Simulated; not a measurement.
# O6Cr2, LDA +U with spin-orbit coupling: a self-consistent calculation at fixed positions

Program: an electronic-structure code (development build), plane waves with its own PAW datasets. The cell is strained, with displaced atoms. It was generated, and needn't be a real material.

## Input

Lengths are in Å, energies in eV and positions fractional. Keys for the starting density, mixing and convergence are left out.

```yaml
crystal:
  lattice:
    - [2.38190435, 4.21970144, 0.01898277]
    - [2.47041253, -4.26923582, -0.05136601]
    - [0.03883419, -0.04721433, -5.70861101]
  atoms:
    - { symbol: O, position: [0.13569772, 0.44841828, 0.74618944] }
    - { symbol: O, position: [0.45410918, 0.13932237, 0.26303711] }
    - { symbol: Cr, position: [0.90916965, 0.09383003, 0.74146004], spin: 3, spin_axis: [-0.16277, -0.98153, -0.10054] }
    - { symbol: Cr, position: [0.11693976, 0.92358381, 0.26444087], spin: 3, spin_axis: [-0.16277, -0.98153, -0.10054] }
    - { symbol: O, position: [0.88224453, 0.89565948, 0.00907257] }
    - { symbol: O, position: [0.89634338, 0.86858952, 0.49027992] }
    - { symbol: O, position: [0.68006899, 0.2070412, 0.74725994] }
    - { symbol: O, position: [0.22166223, 0.63670523, 0.24616476] }
kpoints:
  mp_grid: { grid: [4, 4, 3], shift: [0.0, 0.0, 0.0] }
magnetization:
  noncollinear: true
  spin_orbit: true
scf:
  occupations: { method: fermi_dirac }
hamiltonian:
  pseudopotentials: { kind: paw_fr }
  xc: lda
  hubbard:
    projectors: all-electron-ortho-atomic
    sites: [{ species: Cr, l: d, u_eff: 1.88 }]
total_charge: 1
basis:
  ecutwfc: 420
```

## Result

- Free energy: -9968.0884 eV per cell, -1246.0110 eV per atom (its zero depends on the PAW datasets)
- Energy extrapolated to zero smearing: -9968.0219 eV per cell
- Valence electrons: 63
- k-points at the start of the run: 48
- Spin: spinor wavefunctions
- Total spin moment of the cell: about (0.2, 1.0, 0.1) μB

Electrons near each atom are the smooth valence density's integral over a sphere (radii in Å: O 0.95, Cr 1.40). The spheres may overlap, only waves up to 11 Å⁻¹ are summed, and the values aren't ionic charges. The spin moments are the program's own, under a smooth weight round each atom that overlaps its neighbours', so an atom can show some of a neighbour's spin and they needn't add up to the total.

| Atom | Electrons | Spin moment (x, y, z), μB |
|---|---|---|
| O 1 | 5.66 | 0.04, 0.24, 0.03 |
| O 2 | 5.88 | 0.01, 0.08, 0.01 |
| Cr 3 | 17.09 | 0.00, -0.03, 0.00 |
| Cr 4 | 17.10 | -0.01, -0.09, -0.01 |
| O 5 | 5.62 | 0.00, -0.01, 0.00 |
| O 6 | 5.77 | 0.00, -0.02, 0.00 |
| O 7 | 5.77 | 0.03, 0.20, 0.02 |
| O 8 | 5.36 | 0.09, 0.55, 0.06 |

Eigenvalues of the Hubbard occupation matrices (spin and orbital together):

- Cr 3 3d: 0.36 0.40 0.41 0.42 0.43 0.44 0.44 0.47 0.47 0.49
- Cr 4 3d: 0.38 0.40 0.40 0.42 0.42 0.43 0.44 0.47 0.48 0.49

Long-wave Fourier components of the smooth valence density, as its integral over the cell times exp(-iG·r), in electrons:

| h k l | d, Å | Re | Im |
|---|---|---|---|
| 0 0 1 | 5.708 | -2.22 | -0.65 |
| 0 1 0 | 4.249 | 22.7 | -0.61 |
| 1 -1 0 | 4.243 | 4.94 | 1.10 |
| 1 0 0 | 4.175 | 22.2 | -0.52 |
| 0 1 1 | 3.441 | 15.5 | -4.32 |
| 1 -1 -1 | 3.432 | 23.4 | 2.51 |
| 1 -1 1 | 3.379 | -23.8 | 1.31 |
| 0 1 -1 | 3.377 | -17.2 | 3.84 |
| 1 0 1 | 3.375 | -19.1 | 5.93 |
| 1 0 -1 | 3.364 | 17.0 | -4.60 |
| 0 0 2 | 2.854 | -25.6 | 0.87 |
| 1 -2 0 | 2.466 | 7.66 | -14.8 |
| 1 1 0 | 2.426 | 15.4 | 14.3 |
| 2 -1 0 | 2.422 | 6.89 | 12.2 |

This state isn't known to be the ground state.
